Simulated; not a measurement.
# S6P2Tl2, PBEsol: a self-consistent calculation at fixed positions

Program: an electronic-structure code (development build), plane waves with its own PAW datasets. The cell matches entry 7222697 of the Crystallography Open Database, at 1.005 times its volume per atom.

## Input

Lengths are in Å, energies in eV and positions fractional. Keys for the starting density, mixing and convergence are left out.

```yaml
crystal:
  lattice:
    - [-3.97299786, 3.45208034, 4.51745684]
    - [3.97299786, -3.45208034, 4.51745684]
    - [3.97299786, 3.45208034, -4.51745684]
  atoms:
    - { symbol: S, position: [0.5, 0.3051, 0.8051] }
    - { symbol: S, position: [0.5, 0.6949, 0.1949] }
    - { symbol: P, position: [0.3372, 0.3372, 0.0] }
    - { symbol: P, position: [0.6628, 0.6628, 0.0] }
    - { symbol: Tl, position: [0.0, 0.7351, 0.7351] }
    - { symbol: Tl, position: [0.0, 0.2649, 0.2649] }
    - { symbol: S, position: [0.4647, 0.222, 0.2427] }
    - { symbol: S, position: [0.9793, 0.222, 0.7573] }
    - { symbol: S, position: [0.5353, 0.778, 0.7573] }
    - { symbol: S, position: [0.0207, 0.778, 0.2427] }
kpoints:
  mp_grid: { grid: [4, 3, 4], shift: [0.0, 0.5, 0.5] }
magnetization:
  spin_polarized: false
scf:
  occupations: { method: cold, width: 0.1638 }
  lower_state_search: "off"
hamiltonian:
  pseudopotentials: { kind: paw }
  xc: pbesol
basis:
  ecutwfc: 420
```

## Result

- Free energy: -29383.9824 eV per cell, -2938.3982 eV per atom (its zero depends on the PAW datasets)
- Energy extrapolated to zero smearing: -29383.9824 eV per cell
- Valence electrons: 72
- k-points at the start of the run: 24
- Spin: not polarised

Electrons near each atom are the smooth valence density's integral over a sphere (radii in Å: S 1.32, P 1.39, Tl 1.40). The spheres may overlap, only waves up to 11 Å⁻¹ are summed, and the values aren't ionic charges.

| Atom | Electrons |
|---|---|
| S 1 | 5.46 |
| S 2 | 5.46 |
| P 3 | 5.62 |
| P 4 | 5.62 |
| Tl 5 | 11.11 |
| Tl 6 | 11.11 |
| S 7 | 5.42 |
| S 8 | 5.42 |
| S 9 | 5.42 |
| S 10 | 5.42 |

Long-wave Fourier components of the smooth valence density, as its integral over the cell times exp(-iG·r), in electrons:

| h k l | d, Å | Re | Im |
|---|---|---|---|
| 0 1 0 | 5.967 | -5.77 | 0.00 |
| 1 0 -1 | 5.967 | -5.77 | 0.00 |
| 0 1 -1 | 5.486 | 8.14 | 0.00 |
| 1 0 0 | 5.486 | 8.14 | 0.00 |
| 0 0 1 | 5.212 | 8.89 | 0.00 |
| 1 -1 0 | 5.212 | 8.89 | 0.00 |
| 1 1 -1 | 4.518 | 8.70 | 0.00 |
| 1 -1 -1 | 3.973 | -2.68 | 0.00 |
| 1 -1 1 | 3.452 | 13.1 | 0.00 |
| 0 2 -1 | 3.414 | -1.84 | 0.00 |
| 1 1 0 | 3.414 | -1.84 | 0.00 |
| 1 1 -2 | 3.414 | -1.84 | 0.00 |
| 2 0 -1 | 3.414 | -1.84 | 0.00 |
| 2 -1 -1 | 3.218 | -11.9 | 0.00 |

This state isn't known to be the ground state.
